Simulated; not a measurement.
# TiPbO3, r2SCAN +U: a self-consistent calculation at fixed positions

Program: an electronic-structure code (development build), plane waves with its own PAW datasets. The cell is strained, with displaced atoms. It was generated, and needn't be a real material.

## Input

Lengths are in Å, energies in eV and positions fractional. Keys for the starting density, mixing and convergence are left out.

```yaml
crystal:
  lattice:
    - [3.734617, 0.078984, -0.052565]
    - [0.078984, 3.986005, -0.025435]
    - [-0.055944, -0.027069, 4.258645]
  atoms:
    - { symbol: Ti, position: [0.99483, 0.002868, 0.034234], spin: 1.0 }
    - { symbol: Pb, position: [0.506005, 0.500878, 0.505808] }
    - { symbol: O, position: [0.999219, 0.005402, 0.607152] }
    - { symbol: O, position: [0.500326, 0.002903, 0.115937] }
    - { symbol: O, position: [0.994474, 0.497507, 0.108559] }
kpoints:
  mp_grid: { grid: [5, 5, 4], shift: [0.0, 0.0, 0.0] }
magnetization:
  spin_polarized: true
scf:
  occupations: { method: fermi_dirac }
  lower_state_search: "off"
hamiltonian:
  pseudopotentials: { kind: paw }
  xc: r2scan
  hubbard:
    projectors: all-electron-ortho-atomic
    sites:
      - { species: Ti, l: d, u_eff: 4.57 }
      - { species: O, l: p, u_eff: 2.61 }
basis:
  ecutwfc: 500
```

## Result

- Free energy: -16128.7777 eV per cell, -3225.7555 eV per atom (its zero depends on the PAW datasets)
- Energy extrapolated to zero smearing: -16128.7777 eV per cell
- Valence electrons: 44
- k-points at the start of the run: 51
- Spin: collinear, with every site's spin moment under 0.01 μB

Electrons near each atom are the smooth valence density's integral over a sphere (radii in Å: Ti 1.40, Pb 1.40, O 0.95). The spheres may overlap, only waves up to 11 Å⁻¹ are summed, and the values aren't ionic charges.

| Atom | Electrons |
|---|---|
| Ti 1 | 11.81 |
| Pb 2 | 11.79 |
| O 3 | 5.76 |
| O 4 | 5.86 |
| O 5 | 5.78 |

Long-wave Fourier components of the smooth valence density, as the integral over the cell of the density times exp(-iG·r), in electrons:

| h k l | d, Å | Re | Im |
|---|---|---|---|
| 0 0 1 | 4.257 | 2.73 | -5.03 |
| 0 1 0 | 3.983 | 4.26 | -0.46 |
| 1 0 0 | 3.731 | 4.23 | 0.81 |
| 0 1 -1 | 2.926 | 10.4 | -1.07 |
| 0 1 1 | 2.892 | 10.2 | 0.73 |
| 1 0 -1 | 2.844 | 10.2 | -1.16 |
| 1 1 0 | 2.780 | 9.09 | -0.47 |
| 1 0 1 | 2.769 | 10.1 | 1.25 |
| 1 -1 0 | 2.670 | 8.71 | 0.14 |
| 1 1 -1 | 2.358 | -8.75 | -5.97 |
| 1 1 1 | 2.298 | -8.38 | 6.41 |
| 1 -1 -1 | 2.273 | -8.18 | -5.80 |
| 1 -1 1 | 2.250 | -8.26 | 6.19 |
| 0 0 2 | 2.129 | 11.2 | -12.4 |

This state isn't known to be the ground state.
